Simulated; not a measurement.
# O8Be6Sr2, r2SCAN: a self-consistent calculation at fixed positions

Program: an electronic-structure code (development build), plane waves with its own PAW datasets. The cell is strained, with displaced atoms. It was generated, and needn't be a real material.

## Input

Lengths are in Å, energies in eV and positions fractional. Keys for the starting density, mixing and convergence are left out.

```yaml
crystal:
  lattice:
    - [4.721029, -0.007432, -0.011206]
    - [-2.366951, 4.07013, 0.020481]
    - [-0.021772, 0.03338, 9.136885]
  atoms:
    - { symbol: O, position: [0.674627, 0.327683, 0.255442] }
    - { symbol: O, position: [0.335403, 0.655927, 0.751809] }
    - { symbol: Be, position: [0.998001, 0.991908, 0.000187] }
    - { symbol: Be, position: [0.996859, 0.9905, 0.489256] }
    - { symbol: O, position: [0.661876, 0.99985, 0.000249] }
    - { symbol: O, position: [0.360835, 0.378495, 0.503995] }
    - { symbol: O, position: [0.017109, 0.677014, 0.005855] }
    - { symbol: O, position: [0.670067, 0.990306, 0.49583] }
    - { symbol: O, position: [0.337544, 0.341123, 0.008953] }
    - { symbol: O, position: [0.964841, 0.662977, 0.492072] }
    - { symbol: Sr, position: [0.329715, 0.673012, 0.255407] }
    - { symbol: Sr, position: [0.634506, 0.316913, 0.745529] }
    - { symbol: Be, position: [0.342715, 0.691057, 0.56808] }
    - { symbol: Be, position: [0.318335, 0.643257, 0.93561] }
    - { symbol: Be, position: [0.663537, 0.317913, 0.070906] }
    - { symbol: Be, position: [0.666444, 0.335063, 0.435594] }
kpoints:
  mp_grid: { grid: [5, 5, 2], shift: [0.0, 0.5, 0.0] }
magnetization:
  spin_polarized: false
scf:
  occupations: { method: fermi_dirac }
  lower_state_search: "off"
hamiltonian:
  pseudopotentials: { kind: paw }
  xc: r2scan
basis:
  ecutwfc: 500
```

## Result

- Free energy: -12244.3283 eV per cell, -765.2705 eV per atom (its zero depends on the PAW datasets)
- Energy extrapolated to zero smearing: -12244.3283 eV per cell
- Valence electrons: 80
- k-points at the start of the run: 26
- Spin: not polarised

Electrons near each atom are the smooth valence density's integral over a sphere (radii in Å: O 0.95, Be 1.31, Sr 1.40). The spheres may overlap, only waves up to 11 Å⁻¹ are summed, and the values aren't ionic charges.

| Atom | Electrons |
|---|---|
| O 1 | 5.78 |
| O 2 | 5.76 |
| Be 3 | 4.25 |
| Be 4 | 4.35 |
| O 5 | 5.86 |
| O 6 | 5.85 |
| O 7 | 5.88 |
| O 8 | 5.91 |
| O 9 | 5.88 |
| O 10 | 5.92 |
| Sr 11 | 8.02 |
| Sr 12 | 8.01 |
| Be 13 | 3.97 |
| Be 14 | 4.15 |
| Be 15 | 3.84 |
| Be 16 | 4.41 |

Long-wave Fourier components of the smooth valence density, as the integral over the cell of the density times exp(-iG·r), in electrons:

| h k l | d, Å | Re | Im |
|---|---|---|---|
| 0 0 1 | 9.137 | -0.67 | -1.02 |
| 0 0 2 | 4.568 | 13.2 | 0.14 |
| 1 -1 0 | 4.088 | -10.6 | 0.45 |
| 1 0 0 | 4.077 | -13.5 | 0.56 |
| 0 1 0 | 4.066 | -12.2 | 1.09 |
| 1 -1 -1 | 3.743 | -1.12 | -1.55 |
| 0 1 1 | 3.725 | 2.14 | -0.83 |
| 1 0 -1 | 3.724 | 0.06 | -0.84 |
| 1 0 1 | 3.723 | 1.61 | -4.18 |
| 1 -1 1 | 3.721 | -1.55 | 1.72 |
| 0 1 -1 | 3.705 | 0.83 | -0.75 |
| 1 -1 -2 | 3.058 | 10.9 | 1.41 |
| 0 1 2 | 3.048 | 7.33 | 2.01 |
| 0 0 3 | 3.046 | 1.19 | -2.14 |

This state isn't known to be the ground state.
